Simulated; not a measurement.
# O6TaYBa2, revPBE: a self-consistent calculation at fixed positions

Program: an electronic-structure code (development build), plane waves with its own PAW datasets. The cell is disordered. It was generated, and needn't be a real material.

## Input

Lengths are in Å, energies in eV and positions fractional. Keys for the starting density, mixing and convergence are left out.

```yaml
crystal:
  lattice:
    - [4.531811, 0.722643, 0.764147]
    - [0.209003, 7.102376, 0.348406]
    - [-0.688446, 0.51309, 4.758154]
  atoms:
    - { symbol: O, position: [0.862545, 0.624772, 0.822566] }
    - { symbol: O, position: [0.753382, 0.816047, 0.169684] }
    - { symbol: O, position: [0.893506, 0.04861, 0.828797] }
    - { symbol: O, position: [0.752858, 0.679616, 0.493476] }
    - { symbol: Ta, position: [0.414171, 0.327882, 0.891825] }
    - { symbol: O, position: [0.129997, 0.973485, 0.38246] }
    - { symbol: O, position: [0.451025, 0.968554, 0.22613] }
    - { symbol: "Y", position: [0.474731, 0.918693, 0.746692] }
    - { symbol: Ba, position: [0.8616, 0.297315, 0.39024] }
    - { symbol: Ba, position: [0.269629, 0.643905, 0.290858] }
kpoints:
  mp_grid: { grid: [4, 3, 4], shift: [0.0, 0.5, 0.5] }
magnetization:
  spin_polarized: false
scf:
  occupations: { method: fermi_dirac, width: 0.0146 }
  lower_state_search: "off"
hamiltonian:
  pseudopotentials: { kind: paw }
  xc: revpbe
basis:
  ecutwfc: 420
```

## Result

- Free energy: -29107.1560 eV per cell, -2910.7156 eV per atom (its zero depends on the PAW datasets)
- Energy extrapolated to zero smearing: -29107.1523 eV per cell
- Valence electrons: 80
- k-points at the start of the run: 24
- Spin: not polarised

Electrons near each atom are the smooth valence density's integral over a sphere (radii in Å: O 0.95, Ta 1.40, Y 1.40, Ba 1.40). The spheres may overlap, only waves up to 11 Å⁻¹ are summed, and the values aren't ionic charges.

| Atom | Electrons |
|---|---|
| O 1 | 5.46 |
| O 2 | 5.56 |
| O 3 | 5.49 |
| O 4 | 5.61 |
| Ta 5 | 10.92 |
| O 6 | 5.63 |
| O 7 | 5.58 |
| Y 8 | 8.93 |
| Ba 9 | 7.57 |
| Ba 10 | 7.61 |

Long-wave Fourier components of the smooth valence density, as the integral over the cell of the density times exp(-iG·r), in electrons:

| h k l | d, Å | Re | Im |
|---|---|---|---|
| 0 1 0 | 6.908 | 8.10 | 7.95 |
| 0 0 1 | 4.780 | -0.20 | -0.45 |
| 1 0 0 | 4.566 | -5.73 | 5.10 |
| 0 1 1 | 4.229 | 6.03 | -5.99 |
| 1 1 0 | 4.189 | -8.16 | -1.38 |
| 0 1 -1 | 3.688 | -6.20 | -3.34 |
| 1 -1 0 | 3.517 | 3.63 | -2.64 |
| 0 2 0 | 3.454 | 1.06 | 5.25 |
| 1 0 1 | 3.320 | -10.5 | -4.04 |
| 1 1 1 | 3.316 | -8.69 | 8.46 |
| 1 0 -1 | 3.284 | -2.60 | 1.61 |
| 1 2 0 | 3.044 | 5.90 | -20.7 |
| 0 2 1 | 3.015 | 1.93 | 6.57 |
| 1 1 -1 | 3.007 | 0.89 | 15.7 |

This state isn't known to be the ground state.
